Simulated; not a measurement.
# Sb4Au4Sm2, r2SCAN: a self-consistent calculation at fixed positions

Program: an electronic-structure code (development build), plane waves with its own PAW datasets. The cell is a known structure type with other elements put in, at an estimated volume. It was generated, and needn't be a real material.

## Input

Lengths are in Å, energies in eV and positions fractional. Keys for the starting density, mixing and convergence are left out.

```yaml
crystal:
  lattice:
    - [0.0, 4.43620775, 0.0]
    - [4.43620775, 0.0, 0.0]
    - [4.43620675, 4.43620675, -10.21129405]
  atoms:
    - { symbol: Sb, position: [0.375, 0.375, 0.125] }
    - { symbol: Sb, position: [0.375, 0.375, 0.625] }
    - { symbol: Sb, position: [0.625, 0.625, 0.375] }
    - { symbol: Sb, position: [0.625, 0.625, 0.875] }
    - { symbol: Au, position: [0.75, 0.25, 0.25] }
    - { symbol: Au, position: [0.75, 0.25, 0.75] }
    - { symbol: Au, position: [0.25, 0.75, 0.25] }
    - { symbol: Au, position: [0.25, 0.75, 0.75] }
    - { symbol: Sm, position: [0.0, 0.0, 0.0] }
    - { symbol: Sm, position: [0.0, 0.0, 0.5] }
kpoints:
  mp_grid: { grid: [5, 5, 2], shift: [0.0, 0.0, 0.5] }
magnetization:
  spin_polarized: true
scf:
  occupations: { method: fermi_dirac, width: 0.1037 }
hamiltonian:
  pseudopotentials: { kind: paw }
  xc: r2scan
basis:
  ecutwfc: 500
```

## Result

- Free energy: -95167.1415 eV per cell, -9516.7141 eV per atom (its zero depends on the PAW datasets)
- Energy extrapolated to zero smearing: -95167.0619 eV per cell
- Valence electrons: 168
- k-points at the start of the run: 15
- Spin: collinear
- Total spin moment of the cell: about 11.9 μB

Electrons near each atom are the smooth valence density's integral over a sphere (radii in Å: Sb 1.40, Au 1.40, Sm 1.40). The spheres may overlap, only waves up to 11 Å⁻¹ are summed, and the values aren't ionic charges. The spin moments are the program's own, from other spheres that don't overlap.

| Atom | Electrons | Spin moment, μB |
|---|---|---|
| Sb 1 | 13.64 | -0.01 |
| Sb 2 | 13.64 | -0.01 |
| Sb 3 | 13.64 | -0.01 |
| Sb 4 | 13.64 | -0.01 |
| Au 5 | 18.31 | -0.01 |
| Au 6 | 18.31 | -0.01 |
| Au 7 | 18.31 | -0.01 |
| Au 8 | 18.31 | -0.01 |
| Sm 9 | 13.82 | 5.80 |
| Sm 10 | 13.82 | 5.80 |

Long-wave Fourier components of the smooth valence density, as its integral over the cell times exp(-iG·r), in electrons:

| h k l | d, Å | Re | Im |
|---|---|---|---|
| 0 0 2 | 5.106 | -38.5 | 0.00 |
| 0 1 0 | 4.069 | -8.75 | 0.00 |
| 0 1 2 | 4.069 | -8.76 | 0.00 |
| 1 0 0 | 4.069 | -8.75 | 0.00 |
| 1 0 2 | 4.069 | -8.76 | 0.00 |
| 1 1 2 | 3.137 | 6.16 | 0.00 |
| 1 -1 0 | 3.137 | 6.16 | 0.00 |
| 0 1 4 | 2.700 | 38.6 | 0.00 |
| 0 1 -2 | 2.700 | 38.6 | 0.00 |
| 1 0 4 | 2.700 | 38.6 | 0.00 |
| 1 0 -2 | 2.700 | 38.6 | 0.00 |
| 1 1 0 | 2.673 | 57.6 | 0.00 |
| 1 1 4 | 2.673 | 57.6 | 0.00 |
| 1 -1 2 | 2.673 | 57.6 | 0.00 |

This state isn't known to be the ground state. An open f shell has many self-consistent states, and a run often ends in a higher one.
